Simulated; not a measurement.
# Sm2K2S4, PBE: a self-consistent calculation at fixed positions

Program: an electronic-structure code (development build), plane waves with its own PAW datasets. The cell is a known structure type with other elements put in, at an estimated volume. It was generated, and needn't be a real material.

## Input

Lengths are in Å, energies in eV and positions fractional. Keys for the starting density, mixing and convergence are left out.

```yaml
crystal:
  lattice:
    - [4.05417206, -2.3406757, 7.3537513]
    - [-2.02708553, 3.51101806, 0.0]
    - [4.05417206, 2.3406757, -7.3537513]
  atoms:
    - { symbol: Sm, position: [0.0, 0.0, 0.5], spin: 5.0 }
    - { symbol: Sm, position: [0.5, 0.0, 0.0], spin: 5.0 }
    - { symbol: K, position: [0.0, 0.0, 0.0] }
    - { symbol: K, position: [0.5, 0.0, 0.5] }
    - { symbol: S, position: [0.46888, 0.46888, 0.76556] }
    - { symbol: S, position: [0.96888, 0.46888, 0.26556] }
    - { symbol: S, position: [0.03112, 0.53112, 0.73444] }
    - { symbol: S, position: [0.53112, 0.53112, 0.23444] }
kpoints:
  mp_grid: { grid: [3, 5, 3], shift: [0.0, 0.5, 0.0] }
magnetization:
  spin_polarized: true
scf:
  occupations: { method: fermi_dirac }
hamiltonian:
  pseudopotentials: { kind: paw }
  xc: pbe
basis:
  ecutwfc: 420
```

## Result

- Free energy: -23186.5729 eV per cell, -2898.3216 eV per atom (its zero depends on the PAW datasets)
- Energy extrapolated to zero smearing: -23186.3869 eV per cell
- Valence electrons: 74
- k-points at the start of the run: 23 (the crystal's symmetry wasn't imposed)
- Spin: collinear
- Total spin moment of the cell: about 10.0 μB

Electrons near each atom are the smooth valence density's integral over a sphere (radii in Å: Sm 1.40, K 1.40, S 1.32). The spheres may overlap, only waves up to 11 Å⁻¹ are summed, and the values aren't ionic charges. The spin moments are the program's own, from other spheres that don't overlap.

| Atom | Electrons | Spin moment, μB |
|---|---|---|
| Sm 1 | 13.71 | 5.20 |
| Sm 2 | 13.71 | 5.20 |
| K 3 | 7.86 | -0.01 |
| K 4 | 7.86 | -0.01 |
| S 5 | 5.38 | -0.13 |
| S 6 | 5.38 | -0.13 |
| S 7 | 5.38 | -0.13 |
| S 8 | 5.38 | -0.13 |

Long-wave Fourier components of the smooth valence density, as its integral over the cell times exp(-iG·r), in electrons:

| h k l | d, Å | Re | Im |
|---|---|---|---|
| 1 0 -1 | 7.354 | -18.5 | 0.00 |
| 2 0 -2 | 3.677 | 20.3 | 0.00 |
| 1 -1 -1 | 3.467 | -6.87 | 0.00 |
| 1 0 1 | 3.467 | -6.88 | 0.00 |
| 1 -1 1 | 3.467 | -6.87 | 0.00 |
| 0 1 0 | 3.346 | 17.7 | 0.00 |
| 0 0 2 | 3.346 | 17.6 | 0.00 |
| 2 -1 0 | 3.346 | 17.7 | 0.00 |
| 2 0 0 | 2.962 | 36.9 | 0.00 |
| 2 -1 -2 | 2.962 | 36.9 | 0.00 |
| 0 1 -2 | 2.962 | 36.9 | 0.00 |
| 1 1 -1 | 2.747 | -2.33 | 0.00 |
| 1 0 -3 | 2.747 | -2.33 | 0.00 |
| 3 -1 -1 | 2.747 | -2.33 | 0.00 |

This state isn't known to be the ground state. An open f shell has many self-consistent states, and a run often ends in a higher one.
